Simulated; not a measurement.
# Rh6CaAs4, PBE: a self-consistent calculation at fixed positions

Program: an electronic-structure code (development build), plane waves with its own PAW datasets. The cell is strained, with displaced atoms. It was generated, and needn't be a real material.

## Input

Lengths are in Å, energies in eV and positions fractional. Keys for the starting density, mixing and convergence are left out.

```yaml
crystal:
  lattice:
    - [7.394146, 0.039589, 0.09402]
    - [-3.662788, 6.277139, -0.018029]
    - [0.049027, 0.01745, 3.736247]
  atoms:
    - { symbol: Rh, position: [0.550064, 0.480882, 0.985242] }
    - { symbol: Rh, position: [0.939982, 0.464681, 0.956757] }
    - { symbol: Rh, position: [0.57414, 0.107279, 0.917308] }
    - { symbol: Ca, position: [0.031877, 0.018502, 0.013312] }
    - { symbol: As, position: [0.820596, 0.206907, 0.458575] }
    - { symbol: As, position: [0.356097, 0.141012, 0.49444] }
    - { symbol: As, position: [0.827082, 0.675993, 0.570738] }
    - { symbol: As, position: [0.382673, 0.69058, 0.023681] }
    - { symbol: Rh, position: [0.182049, 0.793325, 0.472491] }
    - { symbol: Rh, position: [0.650196, 0.831256, 0.563089] }
    - { symbol: Rh, position: [0.219736, 0.432501, 0.547267] }
kpoints:
  mp_grid: { grid: [3, 3, 5], shift: [0.0, 0.5, 0.5] }
magnetization:
  spin_polarized: false
scf:
  occupations: { method: fermi_dirac }
  lower_state_search: "off"
hamiltonian:
  pseudopotentials: { kind: paw }
  xc: pbe
basis:
  ecutwfc: 420
```

## Result

- Free energy: -59662.3172 eV per cell, -5423.8470 eV per atom (its zero depends on the PAW datasets)
- Energy extrapolated to zero smearing: -59662.2136 eV per cell
- Valence electrons: 172
- k-points at the start of the run: 23
- Spin: not polarised

Electrons near each atom are the smooth valence density's integral over a sphere (radii in Å: Rh 1.40, Ca 1.40, As 1.40). The spheres may overlap, only waves up to 11 Å⁻¹ are summed, and the values aren't ionic charges.

| Atom | Electrons |
|---|---|
| Rh 1 | 16.34 |
| Rh 2 | 16.38 |
| Rh 3 | 16.55 |
| Ca 4 | 8.66 |
| As 5 | 14.59 |
| As 6 | 14.53 |
| As 7 | 14.87 |
| As 8 | 14.53 |
| Rh 9 | 16.62 |
| Rh 10 | 16.80 |
| Rh 11 | 16.37 |

Long-wave Fourier components of the smooth valence density, as its integral over the cell times exp(-iG·r), in electrons:

| h k l | d, Å | Re | Im |
|---|---|---|---|
| 1 0 0 | 6.405 | -11.6 | 3.46 |
| 1 -1 0 | 6.346 | -13.5 | 3.46 |
| 0 1 0 | 6.296 | -10.8 | 7.13 |
| 0 0 1 | 3.735 | -15.2 | 16.5 |
| 2 -1 0 | 3.696 | -11.8 | -3.63 |
| 1 1 0 | 3.667 | -5.51 | 3.52 |
| 1 -2 0 | 3.634 | -4.11 | -18.6 |
| 1 0 1 | 3.265 | -23.3 | 2.74 |
| 1 -1 1 | 3.244 | -6.47 | 0.29 |
| 0 1 1 | 3.225 | -17.2 | -10.9 |
| 2 0 0 | 3.202 | -5.97 | 3.37 |
| 0 1 -1 | 3.200 | -13.6 | -2.98 |
| 1 -1 -1 | 3.195 | -6.54 | -1.98 |
| 1 0 -1 | 3.189 | -5.00 | 10.9 |

This state isn't known to be the ground state.
